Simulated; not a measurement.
# K4H4O4, a composed functional: a self-consistent calculation at fixed positions

Program: an electronic-structure code (development build), plane waves with its own PAW datasets. The cell matches entry 1538672 of the Crystallography Open Database, at 0.982 times its volume per atom.

## Input

Lengths are in Å, energies in eV and positions fractional. Keys for the starting density, mixing and convergence are left out.

```yaml
crystal:
  lattice:
    - [5.86815203, 0.0, 0.0]
    - [0.0, 3.91872866, 0.0]
    - [-2.67075972, 0.0, 7.19683167]
  atoms:
    - { symbol: K, position: [0.764, 0.257, 0.059] }
    - { symbol: K, position: [0.736, 0.757, 0.441] }
    - { symbol: K, position: [0.236, 0.743, 0.941] }
    - { symbol: K, position: [0.264, 0.243, 0.559] }
    - { symbol: H, position: [0.306, 0.139, 0.237] }
    - { symbol: H, position: [0.194, 0.639, 0.263] }
    - { symbol: H, position: [0.694, 0.861, 0.763] }
    - { symbol: H, position: [0.806, 0.361, 0.737] }
    - { symbol: O, position: [0.445, 0.264, 0.211] }
    - { symbol: O, position: [0.055, 0.764, 0.289] }
    - { symbol: O, position: [0.555, 0.736, 0.789] }
    - { symbol: O, position: [0.945, 0.236, 0.711] }
kpoints:
  mp_grid: { grid: [3, 5, 3], shift: [0.0, 0.0, 0.5] }
magnetization:
  spin_polarized: false
scf:
  occupations: { method: fermi_dirac, width: 0.0108 }
  lower_state_search: "off"
hamiltonian:
  pseudopotentials: { kind: paw }
  xc: { exchange: r2scan, correlation: pbe }
basis:
  ecutwfc: 500
```

## Result

- Free energy: -8515.0465 eV per cell, -709.5872 eV per atom (its zero depends on the PAW datasets)
- Energy extrapolated to zero smearing: -8515.0465 eV per cell
- Valence electrons: 64
- k-points at the start of the run: 15
- Spin: not polarised

Electrons near each atom are the smooth valence density's integral over a sphere (radii in Å: K 1.40, H 0.66, O 0.95). The spheres may overlap, only waves up to 11 Å⁻¹ are summed, and the values aren't ionic charges.

| Atom | Electrons |
|---|---|
| K 1 | 7.89 |
| K 2 | 7.89 |
| K 3 | 7.89 |
| K 4 | 7.89 |
| H 5 | 0.94 |
| H 6 | 0.94 |
| H 7 | 0.94 |
| H 8 | 0.94 |
| O 9 | 5.79 |
| O 10 | 5.79 |
| O 11 | 5.79 |
| O 12 | 5.79 |

Long-wave Fourier components of the smooth valence density, as its integral over the cell times exp(-iG·r), in electrons:

| h k l | d, Å | Re | Im |
|---|---|---|---|
| 1 0 -1 | 5.363 | -2.94 | 0.00 |
| 1 0 1 | 3.782 | -3.38 | 0.00 |
| 0 0 2 | 3.598 | -3.15 | 0.00 |
| 0 1 1 | 3.442 | -1.19 | 0.00 |
| 0 1 -1 | 3.442 | -1.19 | 0.00 |
| 1 1 0 | 3.192 | 0.96 | 0.00 |
| 1 -1 0 | 3.192 | 0.96 | 0.00 |
| 1 1 -1 | 3.164 | 0.64 | 0.00 |
| 1 -1 -1 | 3.164 | -0.64 | 0.00 |
| 2 0 0 | 2.751 | -6.41 | 0.00 |
| 1 1 1 | 2.721 | 31.1 | 0.00 |
| 1 -1 1 | 2.721 | -31.1 | 0.00 |
| 2 0 -2 | 2.681 | -31.2 | 0.00 |
| 1 1 -2 | 2.670 | -0.41 | 0.00 |

This state isn't known to be the ground state.
